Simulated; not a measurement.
# LaNi2Br, PBE: a self-consistent calculation at fixed positions

Program: an electronic-structure code (development build), plane waves with its own PAW datasets. The cell is a known structure type with other elements put in, then strained and with its atoms displaced. It was generated, and needn't be a real material.

## Input

Lengths are in Å, energies in eV and positions fractional. Keys for the starting density, mixing and convergence are left out.

```yaml
crystal:
  lattice:
    - [4.385081, 0.030683, 0.020818]
    - [-2.165968, 3.846487, 0.008136]
    - [-2.157716, 1.29864, 5.452212]
  atoms:
    - { symbol: La, position: [0.006377, 0.003769, 0.997046] }
    - { symbol: Ni, position: [0.202062, 0.809514, 0.587543] }
    - { symbol: Ni, position: [0.799134, 0.190836, 0.424727] }
    - { symbol: Br, position: [0.508768, 0.494265, 0.506173] }
kpoints:
  mp_grid: { grid: [5, 5, 4], shift: [0.5, 0.0, 0.5] }
magnetization:
  spin_polarized: false
scf:
  occupations: { method: fermi_dirac }
  lower_state_search: "off"
hamiltonian:
  pseudopotentials: { kind: paw }
  xc: pbe
basis:
  ecutwfc: 420
```

## Result

- Free energy: -20712.3444 eV per cell, -5178.0861 eV per atom (its zero depends on the PAW datasets)
- Energy extrapolated to zero smearing: -20712.2570 eV per cell
- Valence electrons: 54
- k-points at the start of the run: 50
- Spin: not polarised

Electrons near each atom are the smooth valence density's integral over a sphere (radii in Å: La 1.40, Ni 1.38, Br 1.40). The spheres may overlap, only waves up to 11 Å⁻¹ are summed, and the values aren't ionic charges.

| Atom | Electrons |
|---|---|
| La 1 | 8.11 |
| Ni 2 | 17.46 |
| Ni 3 | 17.47 |
| Br 4 | 6.17 |

Long-wave Fourier components of the smooth valence density, as its integral over the cell times exp(-iG·r), in electrons:

| h k l | d, Å | Re | Im |
|---|---|---|---|
| 0 0 1 | 5.456 | -26.2 | 1.46 |
| 0 1 0 | 3.750 | 12.5 | -0.28 |
| 1 0 0 | 3.745 | 10.6 | -0.04 |
| 1 -1 -1 | 3.690 | 12.6 | 0.41 |
| 0 1 1 | 3.505 | -14.1 | 0.87 |
| 1 0 -1 | 3.456 | -12.8 | -1.09 |
| 1 -1 0 | 3.444 | -14.3 | -0.32 |
| 1 0 1 | 2.817 | 11.4 | -0.54 |
| 0 1 -1 | 2.795 | 9.55 | 0.17 |
| 1 -1 -2 | 2.776 | 9.22 | 0.04 |
| 0 0 2 | 2.728 | 18.9 | -1.08 |
| 0 1 2 | 2.509 | 25.1 | -1.79 |
| 1 -1 1 | 2.482 | 25.1 | -0.76 |
| 1 0 -2 | 2.474 | 24.6 | 1.51 |

This state isn't known to be the ground state.
